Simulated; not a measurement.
# F4Li2BeSe, r2SCAN: a self-consistent calculation at fixed positions

Program: an electronic-structure code (development build), plane waves with its own PAW datasets. The cell is a stack of two films. It was generated, and needn't be a real material.

## Input

Lengths are in Å, energies in eV and positions fractional. Keys for the starting density, mixing and convergence are left out.

```yaml
crystal:
  lattice:
    - [4.167974, -0.067038, 0.003644]
    - [-2.142044, 3.597141, -0.004004]
    - [0.007141, -0.004937, 8.264819]
  atoms:
    - { symbol: F, position: [0.086891, 0.11421, 0.497035] }
    - { symbol: F, position: [0.597588, 0.617897, 0.499962] }
    - { symbol: F, position: [0.603512, 0.105941, 0.499649] }
    - { symbol: F, position: [0.753547, 0.936867, 0.195282] }
    - { symbol: Li, position: [0.419021, 0.26251, 0.1117] }
    - { symbol: Li, position: [0.086256, 0.615391, 0.265965] }
    - { symbol: Be, position: [0.07429, 0.9021, 0.769758] }
    - { symbol: Se, position: [0.742134, 0.233828, 0.832601] }
kpoints:
  mp_grid: { grid: [5, 5, 2], shift: [0.0, 0.5, 0.5] }
magnetization:
  spin_polarized: false
scf:
  occupations: { method: fermi_dirac }
  lower_state_search: "off"
hamiltonian:
  pseudopotentials: { kind: paw }
  xc: r2scan
basis:
  ecutwfc: 500
```

## Result

- Free energy: -9216.6913 eV per cell, -1152.0864 eV per atom (its zero depends on the PAW datasets)
- Energy extrapolated to zero smearing: -9216.6509 eV per cell
- Valence electrons: 52
- k-points at the start of the run: 25
- Spin: not polarised

Electrons near each atom are the smooth valence density's integral over a sphere (radii in Å: F 0.96, Li 1.40, Be 1.31, Se 1.40). The spheres may overlap, only waves up to 11 Å⁻¹ are summed, and the values aren't ionic charges.

| Atom | Electrons |
|---|---|
| F 1 | 6.49 |
| F 2 | 6.47 |
| F 3 | 6.48 |
| F 4 | 6.67 |
| Li 5 | 2.34 |
| Li 6 | 2.22 |
| Be 7 | 1.25 |
| Se 8 | 15.01 |

Long-wave Fourier components of the smooth valence density, as its integral over the cell times exp(-iG·r), in electrons:

| h k l | d, Å | Re | Im |
|---|---|---|---|
| 0 0 1 | 8.265 | -8.74 | 3.84 |
| 0 0 2 | 4.132 | 4.77 | 6.12 |
| 1 -1 0 | 3.648 | -4.59 | 5.35 |
| 0 1 0 | 3.562 | 10.3 | -13.5 |
| 1 0 0 | 3.547 | -4.46 | 19.8 |
| 1 -1 1 | 3.340 | -5.82 | -11.8 |
| 1 -1 -1 | 3.335 | -13.2 | 10.3 |
| 0 1 -1 | 3.273 | -13.7 | -0.73 |
| 0 1 1 | 3.270 | 9.77 | -5.44 |
| 1 0 1 | 3.260 | -3.09 | 2.58 |
| 1 0 -1 | 3.258 | 8.49 | 4.24 |
| 0 0 3 | 2.755 | -30.5 | 2.10 |
| 1 -1 2 | 2.738 | 11.5 | -13.5 |
| 1 -1 -2 | 2.732 | 8.68 | 8.88 |

This state isn't known to be the ground state.
